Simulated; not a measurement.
# Hf4Si4Pd4, PBE: a self-consistent calculation at fixed positions

Program: an electronic-structure code (development build), plane waves with its own PAW datasets. The cell matches entry 1522279 of the Crystallography Open Database, at 1.029 times its volume per atom.

## Input

Lengths are in Å, energies in eV and positions fractional. Keys for the starting density, mixing and convergence are left out.

```yaml
crystal:
  lattice:
    - [6.633601, 0.0, 0.0]
    - [0.0, 3.911503, 0.0]
    - [0.0, 0.0, 7.638233]
  atoms:
    - { symbol: Hf, position: [0.0274, 0.25, 0.1815] }
    - { symbol: Hf, position: [0.4726, 0.75, 0.6815] }
    - { symbol: Hf, position: [0.5274, 0.25, 0.3185] }
    - { symbol: Hf, position: [0.9726, 0.75, 0.8185] }
    - { symbol: Si, position: [0.7645, 0.25, 0.6312] }
    - { symbol: Si, position: [0.7355, 0.75, 0.1312] }
    - { symbol: Si, position: [0.2645, 0.25, 0.8688] }
    - { symbol: Si, position: [0.2355, 0.75, 0.3688] }
    - { symbol: Pd, position: [0.1426, 0.25, 0.559] }
    - { symbol: Pd, position: [0.3574, 0.75, 0.059] }
    - { symbol: Pd, position: [0.6426, 0.25, 0.941] }
    - { symbol: Pd, position: [0.8574, 0.75, 0.441] }
kpoints:
  mp_grid: { grid: [3, 5, 3], shift: [0.5, 0.5, 0.0] }
magnetization:
  spin_polarized: false
scf:
  occupations: { method: fermi_dirac }
  lower_state_search: "off"
hamiltonian:
  pseudopotentials: { kind: paw }
  xc: pbe
basis:
  ecutwfc: 420
```

## Result

- Free energy: -93331.3742 eV per cell, -7777.6145 eV per atom (its zero depends on the PAW datasets)
- Energy extrapolated to zero smearing: -93331.3352 eV per cell
- Valence electrons: 192
- k-points at the start of the run: 12
- Spin: not polarised

Electrons near each atom are the smooth valence density's integral over a sphere (radii in Å: Hf 1.40, Si 1.40, Pd 1.40). The spheres may overlap, only waves up to 11 Å⁻¹ are summed, and the values aren't ionic charges.

| Atom | Electrons |
|---|---|
| Hf 1 | 23.93 |
| Hf 2 | 23.93 |
| Hf 3 | 23.93 |
| Hf 4 | 23.93 |
| Si 5 | 3.73 |
| Si 6 | 3.73 |
| Si 7 | 3.73 |
| Si 8 | 3.73 |
| Pd 9 | 17.56 |
| Pd 10 | 17.56 |
| Pd 11 | 17.56 |
| Pd 12 | 17.56 |

Long-wave Fourier components of the smooth valence density, as its integral over the cell times exp(-iG·r), in electrons:

| h k l | d, Å | Re | Im |
|---|---|---|---|
| 1 0 1 | 5.008 | 0.22 | 0.00 |
| 1 0 -1 | 5.008 | 0.22 | 0.00 |
| 0 0 2 | 3.819 | -12.2 | 0.00 |
| 0 1 1 | 3.482 | -45.6 | 0.00 |
| 0 1 -1 | 3.482 | 45.6 | 0.00 |
| 2 0 0 | 3.317 | 53.0 | 0.00 |
| 1 0 2 | 3.310 | -30.3 | 0.00 |
| 1 0 -2 | 3.310 | 30.3 | 0.00 |
| 1 1 1 | 3.083 | 26.4 | 0.00 |
| 1 1 -1 | 3.083 | 26.4 | 0.00 |
| 1 -1 1 | 3.083 | -26.4 | 0.00 |
| 1 -1 -1 | 3.083 | -26.4 | 0.00 |
| 2 0 1 | 3.042 | -5.43 | 0.00 |
| 2 0 -1 | 3.042 | 5.43 | 0.00 |

This state isn't known to be the ground state.
